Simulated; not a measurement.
# Yb4Sb4Ag3Hg, r2SCAN: a self-consistent calculation at fixed positions

Program: an electronic-structure code (development build), plane waves with its own PAW datasets. The cell is a crystal's, with a point defect. It was generated, and needn't be a real material.

## Input

Lengths are in Å, energies in eV and positions fractional. Keys for the starting density, mixing and convergence are left out.

```yaml
crystal:
  lattice:
    - [7.682036, -0.10271, 0.147166]
    - [-0.061484, 4.483749, -0.100451]
    - [0.160717, -0.183256, 8.695428]
  atoms:
    - { symbol: Yb, position: [0.023244, 0.264458, 0.692229] }
    - { symbol: Yb, position: [0.503431, 0.776686, 0.205206] }
    - { symbol: Yb, position: [0.537603, 0.244371, 0.800658] }
    - { symbol: Yb, position: [0.964536, 0.718129, 0.314203] }
    - { symbol: Sb, position: [0.260956, 0.241434, 0.374904] }
    - { symbol: Sb, position: [0.246887, 0.731948, 0.867916] }
    - { symbol: Sb, position: [0.735251, 0.285027, 0.130822] }
    - { symbol: Sb, position: [0.73601, 0.747963, 0.618245] }
    - { symbol: Ag, position: [0.151787, 0.223503, 0.069191] }
    - { symbol: Hg, position: [0.373936, 0.783441, 0.552962] }
    - { symbol: Ag, position: [0.64731, 0.236362, 0.44137] }
    - { symbol: Ag, position: [0.838076, 0.751928, 0.947162] }
kpoints:
  mp_grid: { grid: [3, 4, 2], shift: [0.5, 0.5, 0.0] }
magnetization:
  spin_polarized: false
scf:
  occupations: { method: fermi_dirac }
  lower_state_search: standard
hamiltonian:
  pseudopotentials: { kind: paw }
  xc: r2scan
basis:
  ecutwfc: 500
```

## Result

- Free energy: -117867.1643 eV per cell, -9822.2637 eV per atom (its zero depends on the PAW datasets)
- Energy extrapolated to zero smearing: -117867.0372 eV per cell
- Valence electrons: 233
- k-points at the start of the run: 12
- Spin: not polarised

Electrons near each atom are the smooth valence density's integral over a sphere (radii in Å: Yb 1.40, Sb 1.40, Ag 1.40, Hg 1.40). The spheres may overlap, only waves up to 11 Å⁻¹ are summed, and the values aren't ionic charges.

| Atom | Electrons |
|---|---|
| Yb 1 | 22.01 |
| Yb 2 | 22.10 |
| Yb 3 | 22.04 |
| Yb 4 | 22.03 |
| Sb 5 | 13.25 |
| Sb 6 | 13.21 |
| Sb 7 | 13.33 |
| Sb 8 | 13.30 |
| Ag 9 | 18.03 |
| Hg 10 | 18.74 |
| Ag 11 | 18.16 |
| Ag 12 | 18.05 |

Long-wave Fourier components of the smooth valence density, as its integral over the cell times exp(-iG·r), in electrons:

| h k l | d, Å | Re | Im |
|---|---|---|---|
| 0 0 1 | 8.685 | -5.92 | -2.34 |
| 1 0 0 | 7.676 | -7.35 | 8.94 |
| 1 0 1 | 5.859 | 13.7 | 1.57 |
| 1 0 -1 | 5.649 | 8.59 | 0.08 |
| 0 1 0 | 4.479 | 2.35 | -0.09 |
| 0 0 2 | 4.342 | -15.3 | 0.68 |
| 0 1 -1 | 4.052 | -19.7 | -0.35 |
| 0 1 1 | 3.914 | 16.9 | -1.57 |
| 1 -1 0 | 3.913 | -5.05 | -3.32 |
| 1 0 2 | 3.841 | 4.97 | -0.89 |
| 2 0 0 | 3.838 | 11.9 | -9.42 |
| 1 1 0 | 3.826 | -15.7 | -7.09 |
| 1 0 -2 | 3.721 | -3.06 | -1.27 |
| 1 -1 1 | 3.645 | 10.3 | -5.79 |

This state isn't known to be the ground state.
